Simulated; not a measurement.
# Gd2Br2, RPBE: a self-consistent calculation at fixed positions

Program: an electronic-structure code (development build), plane waves with its own PAW datasets. The cell is a known structure type with other elements put in, then strained and with its atoms displaced. It was generated, and needn't be a real material.

## Input

Lengths are in Å, energies in eV and positions fractional. Keys for the starting density, mixing and convergence are left out.

```yaml
crystal:
  lattice:
    - [3.802363, -0.140437, -0.072187]
    - [-2.022804, 3.504635, 0.069403]
    - [-2.134538, 1.31776, 10.263763]
  atoms:
    - { symbol: Gd, position: [0.222928, 0.803693, 0.618173] }
    - { symbol: Gd, position: [0.790337, 0.194913, 0.368077] }
    - { symbol: Br, position: [0.393058, 0.621642, 0.17325] }
    - { symbol: Br, position: [0.661658, 0.435033, 0.817229] }
kpoints:
  mp_grid: { grid: [6, 5, 2], shift: [0.5, 0.0, 0.0] }
magnetization:
  spin_polarized: false
scf:
  occupations: { method: cold, width: 0.0214 }
  lower_state_search: "off"
hamiltonian:
  pseudopotentials: { kind: paw }
  xc: rpbe
basis:
  ecutwfc: 420
```

## Result

- Free energy: -24255.1286 eV per cell, -6063.7822 eV per atom (its zero depends on the PAW datasets)
- Energy extrapolated to zero smearing: -24255.1286 eV per cell
- Valence electrons: 50
- k-points at the start of the run: 30
- Spin: not polarised

Electrons near each atom are the smooth valence density's integral over a sphere (radii in Å: Gd 1.40, Br 1.40). The spheres may overlap, only waves up to 11 Å⁻¹ are summed, and the values aren't ionic charges.

| Atom | Electrons |
|---|---|
| Gd 1 | 15.84 |
| Gd 2 | 15.84 |
| Br 3 | 6.11 |
| Br 4 | 6.10 |

Long-wave Fourier components of the smooth valence density, as its integral over the cell times exp(-iG·r), in electrons:

| h k l | d, Å | Re | Im |
|---|---|---|---|
| 0 0 1 | 10.210 | -18.2 | -0.86 |
| 0 0 2 | 5.105 | -6.22 | -0.36 |
| 1 -1 -1 | 3.419 | -0.66 | -0.34 |
| 0 0 3 | 3.403 | 9.22 | 1.48 |
| 0 1 0 | 3.399 | 1.88 | 1.08 |
| 0 1 1 | 3.357 | -19.7 | -1.13 |
| 1 -1 0 | 3.312 | -18.3 | 0.89 |
| 1 0 0 | 3.197 | 0.38 | 0.53 |
| 1 -1 -2 | 3.176 | 6.12 | -1.24 |
| 1 0 -1 | 3.168 | -16.0 | 1.06 |
| 0 1 -1 | 3.108 | 4.26 | 0.73 |
| 0 1 2 | 3.014 | 25.3 | 1.14 |
| 1 0 1 | 2.946 | 6.11 | 0.79 |
| 1 -1 1 | 2.937 | 25.4 | 0.15 |

A later search on this cell and these settings reached a state 1.7 meV per atom lower, so the state above isn't the ground state.
